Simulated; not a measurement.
# S2Ag2Cu2, ωPBEh: a self-consistent calculation at fixed positions

Program: an electronic-structure code (development build), plane waves with its own PAW datasets. The cell is strained, with displaced atoms. It was generated, and needn't be a real material.

## Input

Lengths are in Å, energies in eV and positions fractional. Keys for the starting density, mixing and convergence are left out.

```yaml
crystal:
  lattice:
    - [1.990064, 3.190938, 0.003194]
    - [2.017153, -3.207452, 0.002463]
    - [-0.011133, -0.000877, -7.785745]
  atoms:
    - { symbol: S, position: [0.793032, 0.261196, 0.747469] }
    - { symbol: S, position: [0.246168, 0.787491, 0.257574] }
    - { symbol: Ag, position: [0.945337, 0.962076, 0.975689] }
    - { symbol: Ag, position: [0.000375, 0.98199, 0.493474] }
    - { symbol: Cu, position: [0.45068, 0.552757, 0.76888], spin: 1.0 }
    - { symbol: Cu, position: [0.463165, 0.394972, 0.254626], spin: 1.0 }
kpoints:
  mp_grid: { grid: [3, 3, 1], shift: [0, 0, 0] }
magnetization:
  spin_polarized: true
scf:
  occupations: { method: fermi_dirac }
hamiltonian:
  pseudopotentials: { kind: paw }
  xc: wpbeh
basis:
  ecutwfc: 420
```

## Result

The hybrid ran on the mesh above. Its free energy and density were then corrected to a 5×5×3 mesh, by adding the change that a PBE run showed between the two meshes.

- Free energy: -30237.8049 eV per cell, -5039.6341 eV per atom (its zero depends on the PAW datasets)
- Valence electrons: 88
- k-points at the start of the run: 5
- Spin: collinear, with every site's spin moment under 0.01 μB

Electrons near each atom are the smooth valence density's integral over a sphere (radii in Å: S 1.32, Ag 1.40, Cu 1.40). The spheres may overlap, only waves up to 11 Å⁻¹ are summed, and the values aren't ionic charges.

| Atom | Electrons |
|---|---|
| S 1 | 5.78 |
| S 2 | 5.87 |
| Ag 3 | 18.16 |
| Ag 4 | 18.15 |
| Cu 5 | 19.10 |
| Cu 6 | 19.19 |

Long-wave Fourier components of the smooth valence density, as the integral over the cell of the density times exp(-iG·r), in electrons:

| h k l | d, Å | Re | Im |
|---|---|---|---|
| 0 0 1 | 7.786 | 1.09 | 1.84 |
| 0 0 2 | 3.893 | -10.4 | 10.6 |
| 0 1 0 | 3.409 | 0.84 | 0.27 |
| 1 0 0 | 3.383 | -2.06 | -3.75 |
| 1 -1 0 | 3.199 | 46.3 | 2.46 |
| 0 1 -1 | 3.125 | 7.00 | 4.03 |
| 0 1 1 | 3.120 | -10.6 | 0.62 |
| 1 0 -1 | 3.106 | 2.89 | 1.64 |
| 1 0 1 | 3.100 | -7.21 | 6.39 |
| 1 -1 -1 | 2.959 | 17.0 | 4.27 |
| 1 -1 1 | 2.959 | -15.0 | 3.73 |
| 0 0 3 | 2.595 | -4.30 | 4.39 |
| 0 1 -2 | 2.567 | 45.9 | 7.20 |
| 0 1 2 | 2.562 | 42.4 | 8.38 |

This state isn't known to be the ground state.
